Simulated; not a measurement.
# K2H7Si2, PBE: a self-consistent calculation at fixed positions

Program: an electronic-structure code (development build), plane waves with its own PAW datasets. The cell is a crystal's, with a point defect. It was generated, and needn't be a real material.

## Input

Lengths are in Å, energies in eV and positions fractional. Keys for the starting density, mixing and convergence are left out.

```yaml
crystal:
  lattice:
    - [4.960207, 0.00474, 0.029038]
    - [0.00474, 4.92032, 0.025933]
    - [0.040738, 0.036382, 6.959978]
  atoms:
    - { symbol: K, position: [0.753597, 0.251122, 0.246844] }
    - { symbol: K, position: [0.248239, 0.757102, 0.75158] }
    - { symbol: H, position: [0.253676, 0.527657, 0.147983] }
    - { symbol: H, position: [0.969923, 0.243001, 0.629534] }
    - { symbol: H, position: [0.25226, 0.954352, 0.144417] }
    - { symbol: H, position: [0.54147, 0.251232, 0.634336] }
    - { symbol: H, position: [0.749521, 0.456704, 0.855074] }
    - { symbol: H, position: [0.457841, 0.749545, 0.364997] }
    - { symbol: H, position: [0.738438, 0.041877, 0.856189] }
    - { symbol: Si, position: [0.755533, 0.241545, 0.747536] }
    - { symbol: Si, position: [0.251602, 0.745147, 0.247587] }
kpoints:
  mp_grid: { grid: [4, 4, 3], shift: [0.5, 0.5, 0.5] }
magnetization:
  spin_polarized: false
scf:
  occupations: { method: fermi_dirac }
hamiltonian:
  pseudopotentials: { kind: paw }
  xc: pbe
total_charge: 2
basis:
  ecutwfc: 420
```

## Result

- Free energy: -4461.0793 eV per cell, -405.5527 eV per atom (its zero depends on the PAW datasets)
- Energy extrapolated to zero smearing: -4461.0375 eV per cell
- Valence electrons: 31
- k-points at the start of the run: 24
- Spin: not polarised

Electrons near each atom are the smooth valence density's integral over a sphere (radii in Å: K 1.40, H 0.66, Si 1.40). The spheres may overlap, only waves up to 11 Å⁻¹ are summed, and the values aren't ionic charges.

| Atom | Electrons |
|---|---|
| K 1 | 7.77 |
| K 2 | 7.76 |
| H 3 | 0.84 |
| H 4 | 0.81 |
| H 5 | 0.87 |
| H 6 | 0.82 |
| H 7 | 0.84 |
| H 8 | 0.81 |
| H 9 | 0.88 |
| Si 10 | 4.78 |
| Si 11 | 4.24 |

Long-wave Fourier components of the smooth valence density, as its integral over the cell times exp(-iG·r), in electrons:

| h k l | d, Å | Re | Im |
|---|---|---|---|
| 0 0 1 | 6.959 | 0.63 | 0.70 |
| 1 0 0 | 4.960 | -0.69 | 0.24 |
| 0 1 0 | 4.920 | 0.32 | -0.99 |
| 1 0 1 | 4.062 | 6.02 | 0.52 |
| 0 1 1 | 4.037 | -6.14 | 1.10 |
| 1 0 -1 | 4.017 | -5.12 | -0.66 |
| 0 1 -1 | 3.998 | 6.11 | 0.04 |
| 1 1 0 | 3.496 | 15.8 | -1.07 |
| 1 -1 0 | 3.490 | -15.8 | 0.77 |
| 0 0 2 | 3.480 | -15.5 | -1.02 |
| 1 1 1 | 3.144 | -0.36 | 0.68 |
| 1 -1 1 | 3.121 | 0.62 | -0.71 |
| 1 -1 -1 | 3.119 | -1.28 | -0.29 |
| 1 1 -1 | 3.105 | 0.78 | 0.32 |

This state isn't known to be the ground state.
